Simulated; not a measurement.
# Ho4Si8Cr4, PBEsol +U: a self-consistent calculation at fixed positions

Program: an electronic-structure code (development build), plane waves with its own PAW datasets. The cell is a known structure type with other elements put in, at an estimated volume. It was generated, and needn't be a real material.

## Input

Lengths are in Å, energies in eV and positions fractional. Keys for the starting density, mixing and convergence are left out.

```yaml
crystal:
  lattice:
    - [6.547976, 0.0, 0.0]
    - [0.0, 4.188748, 0.0]
    - [0.0, 0.0, 9.904179]
  atoms:
    - { symbol: Ho, position: [0.2385, 0.25, 0.3181] }
    - { symbol: Ho, position: [0.2615, 0.75, 0.8181] }
    - { symbol: Ho, position: [0.7385, 0.25, 0.1819] }
    - { symbol: Ho, position: [0.7615, 0.75, 0.6819] }
    - { symbol: Si, position: [0.2318, 0.25, 0.0282] }
    - { symbol: Si, position: [0.2682, 0.75, 0.5282] }
    - { symbol: Si, position: [0.7318, 0.25, 0.4718] }
    - { symbol: Si, position: [0.7682, 0.75, 0.9718] }
    - { symbol: Cr, position: [0.5832, 0.25, 0.9008] }
    - { symbol: Cr, position: [0.9168, 0.75, 0.4008] }
    - { symbol: Cr, position: [0.0832, 0.25, 0.5992] }
    - { symbol: Cr, position: [0.4168, 0.75, 0.0992] }
    - { symbol: Si, position: [0.9573, 0.25, 0.8413] }
    - { symbol: Si, position: [0.5427, 0.75, 0.3413] }
    - { symbol: Si, position: [0.4573, 0.25, 0.6587] }
    - { symbol: Si, position: [0.0427, 0.75, 0.1587] }
kpoints:
  mp_grid: { grid: [3, 4, 2], shift: [0.0, 0.5, 0.5] }
magnetization:
  spin_polarized: false
scf:
  occupations: { method: fermi_dirac }
hamiltonian:
  pseudopotentials: { kind: paw }
  xc: pbesol
  hubbard:
    projectors: all-electron-ortho-atomic
    sites:
      - { species: Cr, l: d, u_eff: 6.58 }
      - { species: Ho, l: f, u_eff: 7.49 }
basis:
  ecutwfc: 420
```

## Result

- Free energy: -63157.0998 eV per cell, -3947.3187 eV per atom (its zero depends on the PAW datasets)
- Energy extrapolated to zero smearing: -63156.8380 eV per cell
- Valence electrons: 172
- k-points at the start of the run: 12 (the crystal's symmetry wasn't imposed)
- Spin: not polarised

Electrons near each atom are the smooth valence density's integral over a sphere (radii in Å: Ho 1.40, Si 1.40, Cr 1.40). The spheres may overlap, only waves up to 11 Å⁻¹ are summed, and the values aren't ionic charges.

| Atom | Electrons |
|---|---|
| Ho 1 | 19.06 |
| Ho 2 | 19.06 |
| Ho 3 | 19.06 |
| Ho 4 | 19.06 |
| Si 5 | 3.46 |
| Si 6 | 3.46 |
| Si 7 | 3.46 |
| Si 8 | 3.46 |
| Cr 9 | 13.51 |
| Cr 10 | 13.51 |
| Cr 11 | 13.51 |
| Cr 12 | 13.51 |
| Si 13 | 3.45 |
| Si 14 | 3.45 |
| Si 15 | 3.45 |
| Si 16 | 3.45 |

Eigenvalues of the Hubbard occupation matrices (for one spin):

- Ho 1 4f: 0.01 0.18 1.00 1.00 1.00 1.00 1.00
- Ho 2 4f: 0.01 0.18 1.00 1.00 1.00 1.00 1.00
- Ho 3 4f: 0.01 0.18 1.00 1.00 1.00 1.00 1.00
- Ho 4 4f: 0.01 0.18 1.00 1.00 1.00 1.00 1.00
- Cr 9 3d: 0.07 0.08 0.75 0.83 0.85
- Cr 10 3d: 0.07 0.08 0.75 0.83 0.85
- Cr 11 3d: 0.07 0.08 0.75 0.82 0.85
- Cr 12 3d: 0.07 0.08 0.75 0.82 0.85

Long-wave Fourier components of the smooth valence density, as its integral over the cell times exp(-iG·r), in electrons:

| h k l | d, Å | Re | Im |
|---|---|---|---|
| 1 0 1 | 5.462 | -29.7 | -0.01 |
| 1 0 -1 | 5.462 | -29.7 | 0.01 |
| 0 0 2 | 4.952 | -25.2 | -0.02 |
| 1 0 2 | 3.950 | 22.5 | 0.01 |
| 1 0 -2 | 3.950 | -22.5 | 0.01 |
| 0 1 1 | 3.858 | -26.7 | -0.02 |
| 0 1 -1 | 3.858 | 26.7 | 0.00 |
| 1 1 0 | 3.529 | -0.02 | 0.00 |
| 1 -1 0 | 3.529 | -0.02 | 0.00 |
| 1 1 1 | 3.324 | 35.6 | 0.01 |
| 1 1 -1 | 3.324 | 35.4 | -0.01 |
| 1 -1 1 | 3.324 | -35.4 | -0.01 |
| 1 -1 -1 | 3.324 | -35.6 | 0.01 |
| 2 0 0 | 3.274 | -37.4 | 0.00 |

This state isn't known to be the ground state.
